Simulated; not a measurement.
# NO, r2SCANh: a self-consistent calculation at fixed positions

Program: an electronic-structure code (development build), plane waves with its own PAW datasets. The system is an isolated atom, molecule or cluster in a periodic box.

## Input

Lengths are in Å, energies in eV and positions fractional. Keys for the starting density, mixing and convergence are left out.

```yaml
crystal:
  lattice:
    - [10.078888, 0.0, 0.0]
    - [0.0, 10.544408, 0.0]
    - [0.0, 0.0, 9.407242]
  atoms:
    - { symbol: "N", position: [0.529077593, 0.564744657, 0.49832506], spin: 0.5 }
    - { symbol: O, position: [0.470922407, 0.435255343, 0.50167494], spin: 0.5 }
kpoints:
  mp_grid: { grid: [1, 1, 1], shift: [0, 0, 0] }
magnetization:
  spin_polarized: true
scf:
  occupations: { method: fermi_dirac }
hamiltonian:
  pseudopotentials: { kind: paw }
  xc: r2scanh
basis:
  ecutwfc: 500
```

## Result

- Free energy: -946.6036 eV per cell, -473.3018 eV per atom (its zero depends on the PAW datasets)
- Energy extrapolated to zero smearing: -946.6036 eV per cell
- Valence electrons: 11
- k-points at the start of the run: 1
- Spin: collinear
- Total spin moment of the cell: about 1.0 μB

Electrons near each atom are the smooth valence density's integral over a sphere (radii in Å: N 1.02, O 0.95). The spheres may overlap, only waves up to 11 Å⁻¹ are summed, and the values aren't ionic charges. The spin moments are the program's own, from other spheres that don't overlap.

| Atom | Electrons | Spin moment, μB |
|---|---|---|
| N 1 | 4.37 | 0.87 |
| O 2 | 5.39 | -0.34 |

Long-wave Fourier components of the smooth valence density, as its integral over the cell times exp(-iG·r), in electrons:

| h k l | d, Å | Re | Im |
|---|---|---|---|
| 0 1 0 | 10.544 | -9.75 | -0.46 |
| 1 0 0 | 10.079 | -10.4 | -0.21 |
| 0 0 1 | 9.407 | -10.5 | 0.01 |
| 1 1 0 | 7.286 | 8.48 | 0.65 |
| 1 -1 0 | 7.286 | 10.0 | -0.26 |
| 0 1 1 | 7.020 | 9.36 | 0.44 |
| 0 1 -1 | 7.020 | 9.27 | 0.46 |
| 1 0 1 | 6.877 | 9.97 | 0.20 |
| 1 0 -1 | 6.877 | 9.95 | 0.22 |
| 1 1 1 | 5.760 | -8.16 | -0.63 |
| 1 1 -1 | 5.760 | -8.06 | -0.65 |
| 1 -1 1 | 5.760 | -9.52 | 0.27 |
| 1 -1 -1 | 5.760 | -9.60 | 0.24 |
| 0 2 0 | 5.272 | 6.55 | 0.86 |

This state isn't known to be the ground state.
